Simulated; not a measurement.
# S4Fe2K2, a composed functional: a self-consistent calculation at fixed positions

Program: an electronic-structure code (development build), plane waves with its own PAW datasets. The cell is a slab in vacuum. It was generated, and needn't be a real material.

## Input

Lengths are in Å, energies in eV and positions fractional. Keys for the starting density, mixing and convergence are left out.

```yaml
crystal:
  lattice:
    - [9.653208, 0.0, 0.0]
    - [-1.014616, -6.512359, 0.0]
    - [0.0, 0.0, 18.56207403]
  atoms:
    - { symbol: S, position: [0.252793, 0.319866, 0.45792297] }
    - { symbol: S, position: [0.903624, 0.050796, 0.48531686] }
    - { symbol: S, position: [0.231225, 0.875218, 0.54207703] }
    - { symbol: S, position: [0.599648, 0.232582, 0.50204297] }
    - { symbol: Fe, position: [0.130626, 0.053662, 0.45810757] }
    - { symbol: Fe, position: [0.342161, 0.166297, 0.54189528] }
    - { symbol: K, position: [0.924218, 0.484314, 0.5273256] }
    - { symbol: K, position: [0.565487, 0.729962, 0.47714499] }
kpoints:
  mp_grid: { grid: [2, 3, 1], shift: [0.5, 0.5, 0.0] }
magnetization:
  spin_polarized: false
scf:
  occupations: { method: fermi_dirac }
  lower_state_search: "off"
hamiltonian:
  pseudopotentials: { kind: paw }
  xc:
    exchange: { pbe: { weight: 1.0, kappa: 0.761, mu: 0.2065 } }
    correlation: pbe
efield:
  axis: 3
  dipole_correction: true
basis:
  ecutwfc: 420
```

## Result

- Free energy: -15615.7910 eV per cell, -1951.9739 eV per atom (its zero depends on the PAW datasets)
- Energy extrapolated to zero smearing: -15615.5747 eV per cell
- Valence electrons: 74
- k-points at the start of the run: 3
- Spin: not polarised

Electrons near each atom are the smooth valence density's integral over a sphere (radii in Å: S 1.32, Fe 1.40, K 1.40). The spheres may overlap, only waves up to 11 Å⁻¹ are summed, and the values aren't ionic charges.

| Atom | Electrons |
|---|---|
| S 1 | 5.62 |
| S 2 | 5.16 |
| S 3 | 5.41 |
| S 4 | 5.06 |
| Fe 5 | 16.03 |
| Fe 6 | 15.84 |
| K 7 | 7.80 |
| K 8 | 7.78 |

Long-wave Fourier components of the smooth valence density, as its integral over the cell times exp(-iG·r), in electrons:

| h k l | d, Å | Re | Im |
|---|---|---|---|
| 0 0 1 | 18.562 | -71.1 | -0.24 |
| 1 0 0 | 9.538 | 2.43 | -21.6 |
| 0 0 2 | 9.281 | 62.8 | 0.45 |
| 1 0 1 | 8.484 | -1.75 | 17.3 |
| 1 0 -1 | 8.484 | -2.77 | 23.2 |
| 1 0 2 | 6.652 | 0.85 | -11.1 |
| 1 0 -2 | 6.652 | 2.74 | -22.0 |
| 0 1 0 | 6.512 | 19.9 | -18.8 |
| 0 0 3 | 6.187 | -50.9 | -0.59 |
| 0 1 1 | 6.145 | -18.0 | 16.3 |
| 0 1 -1 | 6.145 | -19.9 | 19.7 |
| 1 -1 0 | 5.811 | 17.2 | -17.6 |
| 1 -1 1 | 5.546 | -11.6 | 11.2 |
| 1 -1 -1 | 5.546 | -21.1 | 22.2 |

This state isn't known to be the ground state.
